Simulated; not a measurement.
# Tm2Sb4, PBE: a self-consistent calculation at fixed positions

Program: an electronic-structure code (development build), plane waves with its own PAW datasets. The cell is a known structure type with other elements put in, at an estimated volume. It was generated, and needn't be a real material.

## Input

Lengths are in Å, energies in eV and positions fractional. Keys for the starting density, mixing and convergence are left out.

```yaml
crystal:
  lattice:
    - [4.411698, 0.0, 0.0]
    - [2.205849, -8.674941, 0.0]
    - [0.0, 0.0, -4.260925]
  atoms:
    - { symbol: Tm, position: [0.10358, 0.79284, 0.75] }
    - { symbol: Tm, position: [0.89642, 0.20716, 0.25] }
    - { symbol: Sb, position: [0.7473, 0.5054, 0.75] }
    - { symbol: Sb, position: [0.2527, 0.4946, 0.25] }
    - { symbol: Sb, position: [0.44727, 0.10546, 0.75] }
    - { symbol: Sb, position: [0.55273, 0.89454, 0.25] }
kpoints:
  mp_grid: { grid: [4, 2, 4], shift: [0.5, 0.5, 0.0] }
magnetization:
  spin_polarized: false
scf:
  occupations: { method: methfessel_paxton, width: 0.0678 }
  lower_state_search: "off"
hamiltonian:
  pseudopotentials: { kind: paw }
  xc: pbe
basis:
  ecutwfc: 420
```

## Result

- Free energy: -51764.1798 eV per cell, -8627.3633 eV per atom (its zero depends on the PAW datasets)
- Energy extrapolated to zero smearing: -51764.1902 eV per cell
- Valence electrons: 106
- k-points at the start of the run: 12
- Spin: not polarised

Electrons near each atom are the smooth valence density's integral over a sphere (radii in Å: Tm 1.40, Sb 1.40). The spheres may overlap, only waves up to 11 Å⁻¹ are summed, and the values aren't ionic charges.

| Atom | Electrons |
|---|---|
| Tm 1 | 20.90 |
| Tm 2 | 20.90 |
| Sb 3 | 13.10 |
| Sb 4 | 13.10 |
| Sb 5 | 13.21 |
| Sb 6 | 13.21 |

Long-wave Fourier components of the smooth valence density, as the integral over the cell of the density times exp(-iG·r), in electrons:

| h k l | d, Å | Re | Im |
|---|---|---|---|
| 0 1 0 | 8.675 | 5.63 | 0.00 |
| 0 2 0 | 4.338 | -4.08 | 0.00 |
| 1 0 0 | 4.276 | 7.94 | 0.00 |
| 1 1 0 | 4.276 | 7.94 | 0.00 |
| 0 1 1 | 3.825 | -21.9 | 0.00 |
| 0 1 -1 | 3.825 | 21.9 | 0.00 |
| 1 2 0 | 3.508 | -22.6 | 0.00 |
| 1 -1 0 | 3.508 | -22.6 | 0.00 |
| 0 2 1 | 3.040 | 2.40 | 0.00 |
| 0 2 -1 | 3.040 | -2.40 | 0.00 |
| 1 0 1 | 3.018 | 7.08 | 0.00 |
| 1 0 -1 | 3.018 | -7.08 | 0.00 |
| 1 1 1 | 3.018 | -7.08 | 0.00 |
| 1 1 -1 | 3.018 | 7.08 | 0.00 |

This state isn't known to be the ground state. Spin polarisation was switched off, and a magnetic state may lie much lower.
